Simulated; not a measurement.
# BiF, PBE: a self-consistent calculation at fixed positions

Program: an electronic-structure code (development build), plane waves with its own PAW datasets. The cell is a known structure type with other elements put in, then strained and with its atoms displaced. It was generated, and needn't be a real material.

## Input

Lengths are in Å, energies in eV and positions fractional. Keys for the starting density, mixing and convergence are left out.

```yaml
crystal:
  lattice:
    - [0.000989, 2.707702, 2.707833]
    - [2.707657, 2.2e-05, 2.708801]
    - [2.708492, 2.709505, -0.000814]
  atoms:
    - { symbol: Bi, position: [0.958624, 0.9373, 0.002289] }
    - { symbol: F, position: [0.524999, 0.529502, 0.461141] }
kpoints:
  mp_grid: { grid: [6, 6, 6], shift: [0.0, 0.0, 0.0] }
magnetization:
  spin_polarized: false
scf:
  occupations: { method: fermi_dirac }
  lower_state_search: "off"
hamiltonian:
  pseudopotentials: { kind: paw }
  xc: pbe
basis:
  ecutwfc: 420
```

## Result

- Free energy: -13203.8171 eV per cell, -6601.9085 eV per atom (its zero depends on the PAW datasets)
- Energy extrapolated to zero smearing: -13203.8045 eV per cell
- Valence electrons: 22
- k-points at the start of the run: 112
- Spin: not polarised

Electrons near each atom are the smooth valence density's integral over a sphere (radii in Å: Bi 1.40, F 0.96). The spheres may overlap, only waves up to 11 Å⁻¹ are summed, and the values aren't ionic charges.

| Atom | Electrons |
|---|---|
| Bi 1 | 12.61 |
| F 2 | 6.67 |

Long-wave Fourier components of the smooth valence density, as its integral over the cell times exp(-iG·r), in electrons:

| h k l | d, Å | Re | Im |
|---|---|---|---|
| 0 0 1 | 3.129 | 2.78 | -1.45 |
| 1 1 1 | 3.127 | 1.01 | 5.38 |
| 0 1 0 | 3.127 | 2.07 | 4.13 |
| 1 0 0 | 3.126 | 2.40 | 2.95 |
| 1 1 0 | 2.709 | 10.4 | 2.52 |
| 1 0 1 | 2.709 | 11.9 | 2.14 |
| 0 1 1 | 2.708 | 11.6 | 2.88 |
| 0 1 -1 | 1.916 | 7.20 | 0.03 |
| 1 1 2 | 1.916 | 7.06 | 2.94 |
| 1 2 1 | 1.915 | 5.72 | 2.43 |
| 1 0 -1 | 1.915 | 7.43 | -0.39 |
| 2 1 1 | 1.915 | 6.20 | 2.22 |
| 1 -1 0 | 1.914 | 7.83 | -0.44 |
| 1 0 2 | 1.634 | -0.11 | -0.34 |

This state isn't known to be the ground state.
